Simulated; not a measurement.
# HfO3, r2SCAN: a self-consistent calculation at fixed positions

Program: an electronic-structure code (development build), plane waves with its own PAW datasets. The cell is a crystal's, with a point defect. It was generated, and needn't be a real material.

## Input

Lengths are in Å, energies in eV and positions fractional. Keys for the starting density, mixing and convergence are left out.

```yaml
crystal:
  lattice:
    - [4.022003, -0.003183, 0.00118]
    - [-0.003183, 4.017745, -0.020174]
    - [0.00118, -0.020174, 4.005152]
  atoms:
    - { symbol: Hf, position: [0.509557, 0.451799, 0.4904] }
    - { symbol: O, position: [0.498037, 0.467742, 0.019489] }
    - { symbol: O, position: [0.984353, 0.555918, 0.512589] }
    - { symbol: O, position: [0.512519, 0.936269, 0.469596] }
kpoints:
  mp_grid: { grid: [5, 5, 5], shift: [0.5, 0.5, 0.5] }
magnetization:
  spin_polarized: false
scf:
  occupations: { method: methfessel_paxton, width: 0.2318 }
  lower_state_search: "off"
hamiltonian:
  pseudopotentials: { kind: paw }
  xc: r2scan
basis:
  ecutwfc: 500
```

## Result

- Free energy: -17438.1068 eV per cell, -4359.5267 eV per atom (its zero depends on the PAW datasets)
- Energy extrapolated to zero smearing: -17438.1054 eV per cell
- Valence electrons: 44
- k-points at the start of the run: 63
- Spin: not polarised

Electrons near each atom are the smooth valence density's integral over a sphere (radii in Å: Hf 1.40, O 0.95). The spheres may overlap, only waves up to 11 Å⁻¹ are summed, and the values aren't ionic charges.

| Atom | Electrons |
|---|---|
| Hf 1 | 24.82 |
| O 2 | 5.66 |
| O 3 | 5.59 |
| O 4 | 5.63 |

Long-wave Fourier components of the smooth valence density, as its integral over the cell times exp(-iG·r), in electrons:

| h k l | d, Å | Re | Im |
|---|---|---|---|
| 1 0 0 | 4.022 | -25.3 | 2.07 |
| 0 1 0 | 4.018 | -24.4 | -3.22 |
| 0 0 1 | 4.005 | -25.1 | -2.43 |
| 0 1 -1 | 2.851 | 12.2 | 0.60 |
| 1 -1 0 | 2.845 | 12.2 | -6.68 |
| 1 1 0 | 2.840 | 12.3 | 4.66 |
| 1 0 1 | 2.839 | 12.5 | 0.88 |
| 1 0 -1 | 2.837 | 12.3 | -4.51 |
| 0 1 1 | 2.822 | 11.7 | 1.43 |
| 1 -1 1 | 2.328 | -3.44 | 3.43 |
| 1 1 -1 | 2.324 | -3.61 | -1.53 |
| 1 -1 -1 | 2.311 | -3.52 | 5.18 |
| 1 1 1 | 2.309 | -3.54 | -3.31 |
| 2 0 0 | 2.011 | 21.3 | -1.28 |

This state isn't known to be the ground state.
